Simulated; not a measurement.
# Te4InNAg2, PBE: a self-consistent calculation at fixed positions

Program: an electronic-structure code (development build), plane waves with its own PAW datasets. The cell is a crystal's, with a point defect. It was generated, and needn't be a real material.

## Input

Lengths are in Å, energies in eV and positions fractional. Keys for the starting density, mixing and convergence are left out.

```yaml
crystal:
  lattice:
    - [0.008268, 6.095896, 0.014355]
    - [6.034932, 0.008268, -0.004717]
    - [3.026224, 3.03801, -5.905199]
  atoms:
    - { symbol: Te, position: [0.385921, 0.378593, 0.752359] }
    - { symbol: Te, position: [0.636328, 0.115207, 0.241511] }
    - { symbol: Te, position: [0.866413, 0.886328, 0.758644] }
    - { symbol: Te, position: [0.120555, 0.618325, 0.25767] }
    - { symbol: In, position: [0.496629, 0.502257, 0.015557] }
    - { symbol: "N", position: [0.253777, 0.741061, 0.49605] }
    - { symbol: Ag, position: [0.001908, 0.990363, 0.993439] }
    - { symbol: Ag, position: [0.751833, 0.257197, 0.489491] }
kpoints:
  mp_grid: { grid: [4, 4, 3], shift: [0.0, 0.0, 0.5] }
magnetization:
  spin_polarized: false
scf:
  occupations: { method: fermi_dirac }
  lower_state_search: "off"
hamiltonian:
  pseudopotentials: { kind: paw }
  xc: pbe
basis:
  ecutwfc: 420
```

## Result

- Free energy: -49078.2065 eV per cell, -6134.7758 eV per atom (its zero depends on the PAW datasets)
- Energy extrapolated to zero smearing: -49078.1846 eV per cell
- Valence electrons: 120
- k-points at the start of the run: 26
- Spin: not polarised

Electrons near each atom are the smooth valence density's integral over a sphere (radii in Å: Te 1.40, In 1.40, N 1.02, Ag 1.40). The spheres may overlap, only waves up to 11 Å⁻¹ are summed, and the values aren't ionic charges.

| Atom | Electrons |
|---|---|
| Te 1 | 14.14 |
| Te 2 | 14.18 |
| Te 3 | 14.22 |
| Te 4 | 14.22 |
| In 5 | 11.79 |
| N 6 | 4.27 |
| Ag 7 | 18.37 |
| Ag 8 | 18.33 |

Long-wave Fourier components of the smooth valence density, as its integral over the cell times exp(-iG·r), in electrons:

| h k l | d, Å | Re | Im |
|---|---|---|---|
| 0 0 1 | 5.910 | 7.43 | -1.55 |
| 1 0 0 | 5.428 | 5.83 | 13.8 |
| 1 0 1 | 5.407 | 6.00 | -11.5 |
| 0 1 1 | 5.378 | 7.96 | 14.7 |
| 0 1 0 | 5.371 | 5.51 | -11.2 |
| 1 1 1 | 4.295 | 5.51 | 3.03 |
| 1 -1 0 | 4.283 | 5.52 | 1.71 |
| 1 1 0 | 3.478 | 40.4 | 42.1 |
| 1 -1 -1 | 3.475 | 39.6 | -42.9 |
| 1 1 2 | 3.470 | 37.7 | -40.2 |
| 1 -1 1 | 3.461 | 41.1 | 42.1 |
| 1 0 -1 | 3.316 | 4.23 | -8.98 |
| 1 0 2 | 3.302 | 4.92 | 12.6 |
| 0 1 2 | 3.301 | 3.89 | -6.98 |

This state isn't known to be the ground state.
